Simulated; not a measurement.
# Ti2Pr2Ge2, r2SCAN: a self-consistent calculation at fixed positions

Program: an electronic-structure code (development build), plane waves with its own PAW datasets. The cell is strained, with displaced atoms. It was generated, and needn't be a real material.

## Input

Lengths are in Å, energies in eV and positions fractional. Keys for the starting density, mixing and convergence are left out.

```yaml
crystal:
  lattice:
    - [4.065349, -0.035209, 0.079924]
    - [-0.035209, 4.102051, 0.065702]
    - [0.152821, 0.125627, 7.803274]
  atoms:
    - { symbol: Ti, position: [0.766049, 0.242042, 0.014382], spin: 1.0 }
    - { symbol: Ti, position: [0.214888, 0.808246, 0.014187], spin: 1.0 }
    - { symbol: Pr, position: [0.2937, 0.325346, 0.665654], spin: 2.0 }
    - { symbol: Pr, position: [0.722981, 0.717581, 0.34936], spin: 2.0 }
    - { symbol: Ge, position: [0.233195, 0.250215, 0.21408] }
    - { symbol: Ge, position: [0.757812, 0.754858, 0.775893] }
kpoints:
  mp_grid: { grid: [5, 5, 3], shift: [0.0, 0.0, 0.5] }
magnetization:
  spin_polarized: true
scf:
  occupations: { method: fermi_dirac }
hamiltonian:
  pseudopotentials: { kind: paw }
  xc: r2scan
basis:
  ecutwfc: 500
```

## Result

- Free energy: -27515.3819 eV per cell, -4585.8970 eV per atom (its zero depends on the PAW datasets)
- Energy extrapolated to zero smearing: -27515.2752 eV per cell
- Valence electrons: 78
- k-points at the start of the run: 38
- Spin: collinear
- Total spin moment of the cell: about 7.4 μB

Electrons near each atom are the smooth valence density's integral over a sphere (radii in Å: Ti 1.40, Pr 1.40, Ge 1.40). The spheres may overlap, only waves up to 11 Å⁻¹ are summed, and the values aren't ionic charges. The spin moments are the program's own, from other spheres that don't overlap.

| Atom | Electrons | Spin moment, μB |
|---|---|---|
| Ti 1 | 11.01 | 0.71 |
| Ti 2 | 11.00 | 0.70 |
| Pr 3 | 10.51 | 2.21 |
| Pr 4 | 10.51 | 2.29 |
| Ge 5 | 13.38 | -0.05 |
| Ge 6 | 13.24 | -0.07 |

Long-wave Fourier components of the smooth valence density, as its integral over the cell times exp(-iG·r), in electrons:

| h k l | d, Å | Re | Im |
|---|---|---|---|
| 0 0 1 | 7.796 | 14.8 | -1.23 |
| 0 1 0 | 4.100 | -1.26 | 0.15 |
| 1 0 0 | 4.062 | 1.14 | 0.43 |
| 0 0 2 | 3.898 | -9.69 | -3.88 |
| 0 1 1 | 3.679 | -4.05 | -3.74 |
| 1 0 1 | 3.663 | -4.70 | -2.68 |
| 0 1 -1 | 3.581 | 16.0 | -0.45 |
| 1 0 -1 | 3.546 | 14.1 | 0.40 |
| 1 -1 0 | 2.912 | 16.9 | -1.14 |
| 0 1 2 | 2.872 | -12.0 | 0.38 |
| 1 0 2 | 2.870 | -14.4 | 0.18 |
| 1 1 0 | 2.860 | -13.7 | 0.02 |
| 0 1 -2 | 2.780 | 19.6 | -0.85 |
| 1 0 -2 | 2.759 | 17.4 | 0.73 |

This state isn't known to be the ground state. An open f shell has many self-consistent states, and a run often ends in a higher one.
